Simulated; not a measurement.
# GaTiCo2, r2SCAN: a self-consistent calculation at fixed positions

Program: an electronic-structure code (development build), plane waves with its own PAW datasets. The cell is disordered. It was generated, and needn't be a real material.

## Input

Lengths are in Å, energies in eV and positions fractional. Keys for the starting density, mixing and convergence are left out.

```yaml
crystal:
  lattice:
    - [3.749131, 0.266277, 0.533975]
    - [1.088385, 3.520628, -0.602656]
    - [0.288244, -0.514267, 4.562965]
  atoms:
    - { symbol: Ga, position: [0.033174, 0.455212, 0.337497] }
    - { symbol: Ti, position: [0.559831, 0.587445, 0.021243] }
    - { symbol: Co, position: [0.207815, 0.894301, 0.670256] }
    - { symbol: Co, position: [0.619854, 0.146285, 0.428459] }
kpoints:
  mp_grid: { grid: [5, 5, 4], shift: [0.5, 0.0, 0.5] }
magnetization:
  spin_polarized: false
scf:
  occupations: { method: fermi_dirac }
  lower_state_search: "off"
hamiltonian:
  pseudopotentials: { kind: paw }
  xc: r2scan
basis:
  ecutwfc: 500
```

## Result

- Free energy: -16556.7727 eV per cell, -4139.1932 eV per atom (its zero depends on the PAW datasets)
- Energy extrapolated to zero smearing: -16556.6969 eV per cell
- Valence electrons: 59
- k-points at the start of the run: 50
- Spin: not polarised

Electrons near each atom are the smooth valence density's integral over a sphere (radii in Å: Ga 1.40, Ti 1.40, Co 1.39). The spheres may overlap, only waves up to 11 Å⁻¹ are summed, and the values aren't ionic charges.

| Atom | Electrons |
|---|---|
| Ga 1 | 12.65 |
| Ti 2 | 10.85 |
| Co 3 | 16.73 |
| Co 4 | 17.05 |

Long-wave Fourier components of the smooth valence density, as the integral over the cell of the density times exp(-iG·r), in electrons:

| h k l | d, Å | Re | Im |
|---|---|---|---|
| 0 0 1 | 4.251 | -16.6 | -3.92 |
| 1 0 0 | 3.416 | -4.20 | -2.86 |
| 0 1 0 | 3.318 | 2.59 | -0.96 |
| 0 1 -1 | 3.186 | -0.47 | -3.40 |
| 1 0 1 | 3.169 | 8.76 | 2.01 |
| 1 1 0 | 3.069 | 6.81 | -1.46 |
| 1 1 -1 | 2.537 | -7.24 | -25.6 |
| 1 1 1 | 2.442 | 12.0 | 2.48 |
| 1 0 -1 | 2.341 | -14.8 | 1.17 |
| 0 1 1 | 2.271 | -21.4 | 19.8 |
| 1 -1 1 | 2.166 | 30.0 | 10.9 |
| 0 1 -2 | 2.148 | -15.6 | 2.18 |
| 0 0 2 | 2.126 | 2.46 | 4.52 |
| 1 0 2 | 2.112 | -25.3 | 11.5 |

This state isn't known to be the ground state. Spin polarisation was switched off, and a magnetic state may lie much lower.
